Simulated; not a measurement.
# Tl4Bi4S8Si, a composed functional: a self-consistent calculation at fixed positions

Program: an electronic-structure code (development build), plane waves with its own PAW datasets. The cell is a crystal's, with a point defect. It was generated, and needn't be a real material.

## Input

Lengths are in Å, energies in eV and positions fractional. Keys for the starting density, mixing and convergence are left out.

```yaml
crystal:
  lattice:
    - [4.303765, 7.254943, 0.049406]
    - [-4.237386, 7.216619, 0.074329]
    - [-0.033201, -2.348474, 7.634606]
  atoms:
    - { symbol: Tl, position: [0.261352, 0.242604, 0.508212] }
    - { symbol: Tl, position: [0.268009, 0.74359, 0.482522] }
    - { symbol: Tl, position: [0.752235, 0.252233, 0.500247] }
    - { symbol: Tl, position: [0.764853, 0.775129, 0.504646] }
    - { symbol: Bi, position: [0.981157, 0.048152, 0.008985] }
    - { symbol: Bi, position: [0.021107, 0.489394, 0.009766] }
    - { symbol: Bi, position: [0.501954, 0.986659, 0.003449] }
    - { symbol: Bi, position: [0.518859, 0.505461, 0.003678] }
    - { symbol: S, position: [0.111377, 0.124875, 0.751972] }
    - { symbol: S, position: [0.104673, 0.684137, 0.79695] }
    - { symbol: S, position: [0.618325, 0.129287, 0.800973] }
    - { symbol: S, position: [0.590602, 0.647725, 0.777187] }
    - { symbol: S, position: [0.361536, 0.356447, 0.201351] }
    - { symbol: S, position: [0.362668, 0.88079, 0.217638] }
    - { symbol: S, position: [0.887892, 0.359087, 0.242132] }
    - { symbol: S, position: [0.855183, 0.902731, 0.215919] }
    - { symbol: Si, position: [0.068882, 0.067723, 0.384142] }
kpoints:
  mp_grid: { grid: [3, 3, 3], shift: [0.0, 0.5, 0.5] }
magnetization:
  spin_polarized: false
scf:
  occupations: { method: fermi_dirac }
  lower_state_search: "off"
hamiltonian:
  pseudopotentials: { kind: paw }
  xc: { exchange: { pbe: 0.41, slater: 0.59 }, correlation: pbe }
basis:
  ecutwfc: 420
```

## Result

- Free energy: -101065.7846 eV per cell, -5945.0462 eV per atom (its zero depends on the PAW datasets)
- Energy extrapolated to zero smearing: -101065.6921 eV per cell
- Valence electrons: 164
- k-points at the start of the run: 14
- Spin: not polarised

Electrons near each atom are the smooth valence density's integral over a sphere (radii in Å: Tl 1.40, Bi 1.40, S 1.32, Si 1.40). The spheres may overlap, only waves up to 11 Å⁻¹ are summed, and the values aren't ionic charges.

| Atom | Electrons |
|---|---|
| Tl 1 | 11.22 |
| Tl 2 | 11.20 |
| Tl 3 | 11.21 |
| Tl 4 | 11.12 |
| Bi 5 | 12.66 |
| Bi 6 | 12.54 |
| Bi 7 | 12.61 |
| Bi 8 | 12.55 |
| S 9 | 5.08 |
| S 10 | 5.03 |
| S 11 | 5.09 |
| S 12 | 5.11 |
| S 13 | 5.10 |
| S 14 | 5.14 |
| S 15 | 5.19 |
| S 16 | 5.12 |
| Si 17 | 3.27 |

Long-wave Fourier components of the smooth valence density, as its integral over the cell times exp(-iG·r), in electrons:

| h k l | d, Å | Re | Im |
|---|---|---|---|
| 0 0 1 | 7.654 | 12.6 | -4.61 |
| 1 0 0 | 7.295 | 2.16 | -0.49 |
| 0 1 0 | 7.250 | 7.62 | -4.73 |
| 1 1 0 | 6.934 | 3.60 | -4.92 |
| 1 1 -1 | 6.075 | -0.19 | -0.20 |
| 1 0 -1 | 5.745 | -0.91 | 4.77 |
| 0 1 -1 | 5.690 | -1.14 | -0.14 |
| 0 1 1 | 4.921 | -5.16 | -2.04 |
| 1 0 1 | 4.913 | -3.83 | -0.95 |
| 1 1 1 | 4.534 | -2.67 | -1.99 |
| 1 -1 0 | 4.270 | 1.60 | 8.20 |
| 2 1 0 | 4.077 | -2.26 | 3.30 |
| 1 2 0 | 4.054 | -3.65 | -2.73 |
| 2 1 -1 | 4.053 | 5.68 | 6.07 |

This state isn't known to be the ground state.
